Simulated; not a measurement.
# Ge4Ni2Tb2, PBE +U: a self-consistent calculation at fixed positions

Program: an electronic-structure code (development build), plane waves with its own PAW datasets. The cell is strained, with displaced atoms. It was generated, and needn't be a real material.

## Input

Lengths are in Å, energies in eV and positions fractional. Keys for the starting density, mixing and convergence are left out.

```yaml
crystal:
  lattice:
    - [4.012296, 2.6e-05, 1.5e-05]
    - [2.006096, -7.989098, 0.000108]
    - [-1.5e-05, 5.0e-05, -3.93732]
  atoms:
    - { symbol: Ge, position: [0.48538, 0.10467, 0.774661], spin: 0.0 }
    - { symbol: Ge, position: [0.513815, 0.897386, 0.274577], spin: 0.0 }
    - { symbol: Ge, position: [0.665469, 0.508911, 0.707277], spin: 0.0 }
    - { symbol: Ge, position: [0.216619, 0.507663, 0.303255], spin: 0.0 }
    - { symbol: Ni, position: [0.317234, 0.404717, 0.804177], spin: 2.0 }
    - { symbol: Ni, position: [0.68452, 0.641653, 0.26839], spin: -2.0 }
    - { symbol: Tb, position: [0.208459, 0.780759, 0.730647], spin: 6.0 }
    - { symbol: Tb, position: [0.862761, 0.219999, 0.289162], spin: -6.0 }
kpoints:
  mp_grid: { grid: [5, 3, 5], shift: [0.0, 0.0, 0.0] }
magnetization:
  spin_polarized: true
scf:
  occupations: { method: fermi_dirac }
hamiltonian:
  pseudopotentials: { kind: paw }
  xc: pbe
  hubbard:
    projectors: all-electron-ortho-atomic
    sites:
      - { species: Ni, l: d, u_eff: 6.42 }
      - { species: Tb, l: f, u_eff: 4.58 }
basis:
  ecutwfc: 420
```

## Result

- Free energy: -48739.7480 eV per cell, -6092.4685 eV per atom (its zero depends on the PAW datasets)
- Energy extrapolated to zero smearing: -48739.6979 eV per cell
- Valence electrons: 130
- k-points at the start of the run: 38
- Spin: collinear
- Total spin moment of the cell: about 0.0 μB

Electrons near each atom are the smooth valence density's integral over a sphere (radii in Å: Ge 1.40, Ni 1.38, Tb 1.40). The spheres may overlap, only waves up to 11 Å⁻¹ are summed, and the values aren't ionic charges. The spin moments are the program's own, from other spheres that don't overlap.

| Atom | Electrons | Spin moment, μB |
|---|---|---|
| Ge 1 | 13.16 | 0.01 |
| Ge 2 | 13.55 | 0.00 |
| Ge 3 | 14.58 | 0.00 |
| Ge 4 | 13.92 | 0.00 |
| Ni 5 | 19.07 | -0.01 |
| Ni 6 | 18.88 | 0.01 |
| Tb 7 | 17.07 | 5.98 |
| Tb 8 | 16.83 | -6.03 |

Long-wave Fourier components of the smooth valence density, as its integral over the cell times exp(-iG·r), in electrons:

| h k l | d, Å | Re | Im |
|---|---|---|---|
| 0 1 0 | 7.989 | -23.8 | 4.93 |
| 0 2 0 | 3.995 | 4.59 | -3.00 |
| 0 0 1 | 3.937 | -8.28 | -0.18 |
| 1 0 0 | 3.892 | -25.2 | -4.14 |
| 1 1 0 | 3.892 | 0.59 | -3.26 |
| 0 1 -1 | 3.532 | -4.57 | -2.42 |
| 0 1 1 | 3.532 | 9.30 | -7.32 |
| 1 -1 0 | 3.205 | -4.47 | 9.02 |
| 1 2 0 | 3.205 | 11.5 | -7.48 |
| 0 2 -1 | 2.804 | 14.7 | -3.17 |
| 0 2 1 | 2.804 | -14.4 | 11.0 |
| 1 1 -1 | 2.768 | 18.7 | -3.42 |
| 1 0 -1 | 2.768 | -29.5 | 4.72 |
| 1 0 1 | 2.768 | 24.3 | -15.8 |

This state isn't known to be the ground state. An open f shell has many self-consistent states, and a run often ends in a higher one.
